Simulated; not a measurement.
# Si2DyZn2, PBE: a self-consistent calculation at fixed positions

Program: an electronic-structure code (development build), plane waves with its own PAW datasets. The cell is a known structure type with other elements put in, then strained and with its atoms displaced. It was generated, and needn't be a real material.

## Input

Lengths are in Å, energies in eV and positions fractional. Keys for the starting density, mixing and convergence are left out.

```yaml
crystal:
  lattice:
    - [0.033922, 4.192093, -0.002629]
    - [4.23632, 0.033922, 0.0843]
    - [2.026493, 2.116395, -5.237208]
  atoms:
    - { symbol: Si, position: [0.398719, 0.386586, 0.227645] }
    - { symbol: Si, position: [0.612884, 0.612225, 0.753251] }
    - { symbol: Dy, position: [0.9737, 0.00066, 0.985736] }
    - { symbol: Zn, position: [0.823982, 0.236839, 0.473791] }
    - { symbol: Zn, position: [0.18328, 0.783166, 0.510819] }
kpoints:
  mp_grid: { grid: [5, 5, 4], shift: [0.0, 0.5, 0.0] }
magnetization:
  spin_polarized: false
scf:
  occupations: { method: fermi_dirac }
  lower_state_search: "off"
hamiltonian:
  pseudopotentials: { kind: paw }
  xc: pbe
basis:
  ecutwfc: 420
```

## Result

- Free energy: -18512.8717 eV per cell, -3702.5743 eV per atom (its zero depends on the PAW datasets)
- Energy extrapolated to zero smearing: -18512.4832 eV per cell
- Valence electrons: 52
- k-points at the start of the run: 51
- Spin: not polarised

Electrons near each atom are the smooth valence density's integral over a sphere (radii in Å: Si 1.40, Dy 1.40, Zn 1.40). The spheres may overlap, only waves up to 11 Å⁻¹ are summed, and the values aren't ionic charges.

| Atom | Electrons |
|---|---|
| Si 1 | 3.39 |
| Si 2 | 3.40 |
| Dy 3 | 17.88 |
| Zn 4 | 11.54 |
| Zn 5 | 11.54 |

Long-wave Fourier components of the smooth valence density, as its integral over the cell times exp(-iG·r), in electrons:

| h k l | d, Å | Re | Im |
|---|---|---|---|
| 0 0 1 | 5.275 | -3.69 | 0.52 |
| 0 1 0 | 3.985 | 14.8 | -0.25 |
| 1 0 1 | 3.898 | 5.61 | 3.55 |
| 1 0 0 | 3.893 | 19.8 | 2.38 |
| 0 1 1 | 3.875 | 7.10 | 1.17 |
| 1 1 1 | 3.003 | -2.21 | 3.84 |
| 1 -1 0 | 2.955 | 0.44 | 1.47 |
| 0 1 -1 | 2.760 | 12.4 | -1.13 |
| 1 0 2 | 2.696 | 15.3 | 4.29 |
| 1 0 -1 | 2.692 | 4.13 | 1.40 |
| 0 1 2 | 2.653 | 18.1 | 2.32 |
| 1 1 0 | 2.641 | 26.5 | 0.56 |
| 0 0 2 | 2.637 | 25.0 | 3.34 |
| 1 -1 1 | 2.611 | 24.8 | 4.14 |

This state isn't known to be the ground state.
